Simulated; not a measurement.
# Zr5Al2FePb, r2SCAN: a self-consistent calculation at fixed positions

Program: an electronic-structure code (development build), plane waves with its own PAW datasets. The cell is a crystal's, with a point defect. It was generated, and needn't be a real material.

## Input

Lengths are in Å, energies in eV and positions fractional. Keys for the starting density, mixing and convergence are left out.

```yaml
crystal:
  lattice:
    - [7.965635, 0.056362, -0.001066]
    - [-3.934007, 7.28522, -0.048676]
    - [-0.000452, -0.024106, 3.490598]
  atoms:
    - { symbol: Zr, position: [0.264615, 0.994834, 0.472503] }
    - { symbol: Zr, position: [0.731281, 0.737505, 0.464775] }
    - { symbol: Zr, position: [0.016641, 0.271969, 0.486073] }
    - { symbol: Al, position: [0.318588, 0.659881, 0.49852] }
    - { symbol: Al, position: [0.656614, 0.318156, 0.526817] }
    - { symbol: Fe, position: [0.992339, 0.003953, 0.999806] }
    - { symbol: Pb, position: [0.587087, 0.960696, 0.032424] }
    - { symbol: Zr, position: [0.391463, 0.398809, 0.974038] }
    - { symbol: Zr, position: [0.986821, 0.594982, 0.035384] }
kpoints:
  mp_grid: { grid: [3, 3, 5], shift: [0.0, 0.0, 0.0] }
magnetization:
  spin_polarized: false
scf:
  occupations: { method: fermi_dirac }
  lower_state_search: "off"
hamiltonian:
  pseudopotentials: { kind: paw }
  xc: r2scan
basis:
  ecutwfc: 500
```

## Result

- Free energy: -38463.0487 eV per cell, -4273.6721 eV per atom (its zero depends on the PAW datasets)
- Energy extrapolated to zero smearing: -38462.9193 eV per cell
- Valence electrons: 96
- k-points at the start of the run: 23
- Spin: not polarised

Electrons near each atom are the smooth valence density's integral over a sphere (radii in Å: Zr 1.40, Al 1.40, Fe 1.40, Pb 1.40). The spheres may overlap, only waves up to 11 Å⁻¹ are summed, and the values aren't ionic charges.

| Atom | Electrons |
|---|---|
| Zr 1 | 9.85 |
| Zr 2 | 9.91 |
| Zr 3 | 9.92 |
| Al 4 | 2.12 |
| Al 5 | 1.97 |
| Fe 6 | 15.61 |
| Pb 7 | 12.15 |
| Zr 8 | 9.86 |
| Zr 9 | 9.85 |

Long-wave Fourier components of the smooth valence density, as its integral over the cell times exp(-iG·r), in electrons:

| h k l | d, Å | Re | Im |
|---|---|---|---|
| 0 1 0 | 7.312 | 15.9 | 2.58 |
| 1 0 0 | 7.036 | 12.7 | 0.12 |
| 1 -1 0 | 6.955 | 14.9 | 4.23 |
| 1 1 0 | 4.184 | -8.78 | -2.04 |
| 1 -2 0 | 4.133 | -2.84 | 4.48 |
| 2 -1 0 | 3.982 | -1.95 | -1.05 |
| 0 2 0 | 3.656 | 17.4 | 4.98 |
| 2 0 0 | 3.518 | 17.0 | -0.62 |
| 0 0 1 | 3.490 | 12.3 | -5.32 |
| 2 -2 0 | 3.477 | 13.0 | 2.27 |
| 0 1 -1 | 3.167 | 2.63 | 3.46 |
| 1 0 -1 | 3.135 | 0.48 | 3.18 |
| 0 1 1 | 3.133 | 8.07 | -0.90 |
| 1 -1 1 | 3.128 | 3.23 | 4.45 |

This state isn't known to be the ground state.
